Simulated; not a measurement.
# Os2Ga4, PBE: a self-consistent calculation at fixed positions

Program: an electronic-structure code (development build), plane waves with its own PAW datasets. The cell matches entry 1522721 of the Crystallography Open Database, at 0.996 times its volume per atom.

## Input

Lengths are in Å, energies in eV and positions fractional. Keys for the starting density, mixing and convergence are left out.

```yaml
crystal:
  lattice:
    - [0.0, 4.734108, 0.0]
    - [0.0, -2.367054, 4.368064]
    - [4.115878, 2.367054, 0.0]
  atoms:
    - { symbol: Os, position: [0.0, 0.0, 0.0] }
    - { symbol: Os, position: [0.25, 0.5, 0.5] }
    - { symbol: Ga, position: [0.67, 0.0, 0.66] }
    - { symbol: Ga, position: [0.33, 0.0, 0.34] }
    - { symbol: Ga, position: [0.58, 0.5, 0.84] }
    - { symbol: Ga, position: [0.92, 0.5, 0.16] }
kpoints:
  mp_grid: { grid: [5, 4, 5], shift: [0.0, 0.0, 0.5] }
magnetization:
  spin_polarized: false
scf:
  occupations: { method: fermi_dirac }
  lower_state_search: "off"
hamiltonian:
  pseudopotentials: { kind: paw }
  xc: pbe
basis:
  ecutwfc: 420
```

## Result

- Free energy: -37902.0007 eV per cell, -6317.0001 eV per atom (its zero depends on the PAW datasets)
- Energy extrapolated to zero smearing: -37901.9996 eV per cell
- Valence electrons: 84
- k-points at the start of the run: 33
- Spin: not polarised

Electrons near each atom are the smooth valence density's integral over a sphere (radii in Å: Os 1.40, Ga 1.40). The spheres may overlap, only waves up to 11 Å⁻¹ are summed, and the values aren't ionic charges.

| Atom | Electrons |
|---|---|
| Os 1 | 14.97 |
| Os 2 | 14.97 |
| Ga 3 | 12.51 |
| Ga 4 | 12.51 |
| Ga 5 | 12.51 |
| Ga 6 | 12.51 |

Long-wave Fourier components of the smooth valence density, as its integral over the cell times exp(-iG·r), in electrons:

| h k l | d, Å | Re | Im |
|---|---|---|---|
| 1 0 0 | 3.714 | 1.26 | -1.26 |
| 1 0 1 | 3.714 | 1.26 | 1.26 |
| 1 -1 0 | 3.714 | 1.26 | 1.26 |
| 1 -1 1 | 3.714 | 1.26 | -1.26 |
| 0 1 1 | 2.996 | -1.22 | 0.00 |
| 0 1 -1 | 2.996 | -1.22 | 0.00 |
| 1 1 0 | 2.375 | -0.78 | -0.78 |
| 1 1 1 | 2.375 | -0.78 | 0.78 |
| 1 -2 0 | 2.375 | -0.78 | 0.78 |
| 1 -2 1 | 2.375 | -0.78 | -0.78 |
| 1 0 2 | 2.291 | 21.7 | -21.7 |
| 1 0 -1 | 2.291 | 21.7 | 21.7 |
| 1 -1 2 | 2.291 | 21.7 | 21.7 |
| 1 -1 -1 | 2.291 | 21.7 | -21.7 |

This state isn't known to be the ground state.
